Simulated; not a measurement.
# Ti2Sn2O6, r2SCAN: a self-consistent calculation at fixed positions

Program: an electronic-structure code (development build), plane waves with its own PAW datasets. The cell is a known structure type with other elements put in, at an estimated volume. It was generated, and needn't be a real material.

## Input

Lengths are in Å, energies in eV and positions fractional. Keys for the starting density, mixing and convergence are left out.

```yaml
crystal:
  lattice:
    - [7.35581329, 0.0, 0.0]
    - [0.0, 3.67790665, 0.0]
    - [0.0, 0.0, 3.67790665]
  atoms:
    - { symbol: Ti, position: [0.0, 0.0, 0.0], spin: 1.0 }
    - { symbol: Ti, position: [0.5, 0.0, 0.0], spin: -1.0 }
    - { symbol: Sn, position: [0.25, 0.5, 0.5], spin: 0.0 }
    - { symbol: Sn, position: [0.75, 0.5, 0.5], spin: 0.0 }
    - { symbol: O, position: [0.0, 0.5, 0.5], spin: 0.0 }
    - { symbol: O, position: [0.5, 0.5, 0.5], spin: 0.0 }
    - { symbol: O, position: [0.25, 0.0, 0.5], spin: 0.0 }
    - { symbol: O, position: [0.75, 0.0, 0.5], spin: 0.0 }
    - { symbol: O, position: [0.25, 0.5, 0.0], spin: 0.0 }
    - { symbol: O, position: [0.75, 0.5, 0.0], spin: 0.0 }
kpoints:
  mp_grid: { grid: [3, 5, 5], shift: [0.5, 0.5, 0.5] }
magnetization:
  spin_polarized: true
scf:
  occupations: { method: fermi_dirac }
hamiltonian:
  pseudopotentials: { kind: paw }
  xc: r2scan
basis:
  ecutwfc: 500
```

## Result

- Free energy: -20491.2941 eV per cell, -2049.1294 eV per atom (its zero depends on the PAW datasets)
- Energy extrapolated to zero smearing: -20491.2922 eV per cell
- Valence electrons: 88
- k-points at the start of the run: 12
- Spin: collinear
- Total spin moment of the cell: about 0.0 μB

Electrons near each atom are the smooth valence density's integral over a sphere (radii in Å: Ti 1.40, Sn 1.40, O 0.95). The spheres may overlap, only waves up to 11 Å⁻¹ are summed, and the values aren't ionic charges. The spin moments are the program's own, from other spheres that don't overlap.

| Atom | Electrons | Spin moment, μB |
|---|---|---|
| Ti 1 | 10.53 | 1.65 |
| Ti 2 | 10.53 | -1.65 |
| Sn 3 | 14.81 | 0.00 |
| Sn 4 | 14.81 | 0.00 |
| O 5 | 6.04 | 0.01 |
| O 6 | 6.04 | -0.01 |
| O 7 | 6.03 | 0.00 |
| O 8 | 6.03 | 0.00 |
| O 9 | 6.03 | 0.00 |
| O 10 | 6.03 | 0.00 |

Long-wave Fourier components of the smooth valence density, as the integral over the cell of the density times exp(-iG·r), in electrons:

| h k l | d, Å | Re | Im |
|---|---|---|---|
| 0 0 1 | 3.678 | -12.2 | 0.00 |
| 0 1 0 | 3.678 | -12.2 | 0.00 |
| 2 0 0 | 3.678 | -12.2 | 0.00 |
| 0 1 1 | 2.601 | 19.1 | 0.00 |
| 0 1 -1 | 2.601 | 19.1 | 0.00 |
| 2 0 1 | 2.601 | 19.1 | 0.00 |
| 2 0 -1 | 2.601 | 19.1 | 0.00 |
| 2 1 0 | 2.601 | 19.1 | 0.00 |
| 2 -1 0 | 2.601 | 19.1 | 0.00 |
| 2 1 1 | 2.123 | 19.2 | 0.00 |
| 2 1 -1 | 2.123 | 19.2 | 0.00 |
| 2 -1 1 | 2.123 | 19.2 | 0.00 |
| 2 -1 -1 | 2.123 | 19.2 | 0.00 |
| 0 0 2 | 1.839 | 35.3 | 0.00 |

This state isn't known to be the ground state.
